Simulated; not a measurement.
# YH2, a composed functional: a self-consistent calculation at fixed positions

Program: an electronic-structure code (development build), plane waves with its own PAW datasets. The cell matches entry 9009050 of the Crystallography Open Database, at 1.032 times its volume per atom.

## Input

Lengths are in Å, energies in eV and positions fractional. Keys for the starting density, mixing and convergence are left out.

```yaml
crystal:
  lattice:
    - [0.0, 2.627303, 2.627303]
    - [2.627303, 0.0, 2.627303]
    - [2.627303, 2.627303, 0.0]
  atoms:
    - { symbol: "Y", position: [0.0, 0.0, 0.0] }
    - { symbol: H, position: [0.25, 0.25, 0.25] }
    - { symbol: H, position: [0.75, 0.75, 0.75] }
kpoints:
  mp_grid: { grid: [6, 6, 6], shift: [0.0, 0.0, 0.0] }
magnetization:
  spin_polarized: false
scf:
  occupations: { method: gaussian, width: 0.1011 }
  lower_state_search: "off"
hamiltonian:
  pseudopotentials: { kind: paw }
  xc:
    exchange: { pbe: { weight: 1.0, kappa: 1.215, mu: 0.246 } }
    correlation: pbe
basis:
  ecutwfc: 420
```

## Result

- Free energy: -3904.4099 eV per cell, -1301.4700 eV per atom (its zero depends on the PAW datasets)
- Energy extrapolated to zero smearing: -3904.4082 eV per cell
- Valence electrons: 13
- k-points at the start of the run: 16
- Spin: not polarised

Electrons near each atom are the smooth valence density's integral over a sphere (radii in Å: Y 1.40, H 0.66). The spheres may overlap, only waves up to 11 Å⁻¹ are summed, and the values aren't ionic charges.

| Atom | Electrons |
|---|---|
| Y 1 | 8.85 |
| H 2 | 0.69 |
| H 3 | 0.69 |

Long-wave Fourier components of the smooth valence density, as its integral over the cell times exp(-iG·r), in electrons:

| h k l | d, Å | Re | Im |
|---|---|---|---|
| 0 0 1 | 3.034 | 5.26 | 0.00 |
| 0 1 0 | 3.034 | 5.26 | 0.00 |
| 1 0 0 | 3.034 | 5.26 | 0.00 |
| 1 1 1 | 3.034 | 5.26 | 0.00 |
| 0 1 1 | 2.627 | 3.12 | 0.00 |
| 1 0 1 | 2.627 | 3.12 | 0.00 |
| 1 1 0 | 2.627 | 3.12 | 0.00 |
| 0 1 -1 | 1.858 | 3.32 | 0.00 |
| 1 0 -1 | 1.858 | 3.32 | 0.00 |
| 1 1 2 | 1.858 | 3.32 | 0.00 |
| 1 2 1 | 1.858 | 3.32 | 0.00 |
| 1 -1 0 | 1.858 | 3.32 | 0.00 |
| 2 1 1 | 1.858 | 3.32 | 0.00 |
| 1 1 -1 | 1.584 | 1.54 | 0.00 |

This state isn't known to be the ground state.
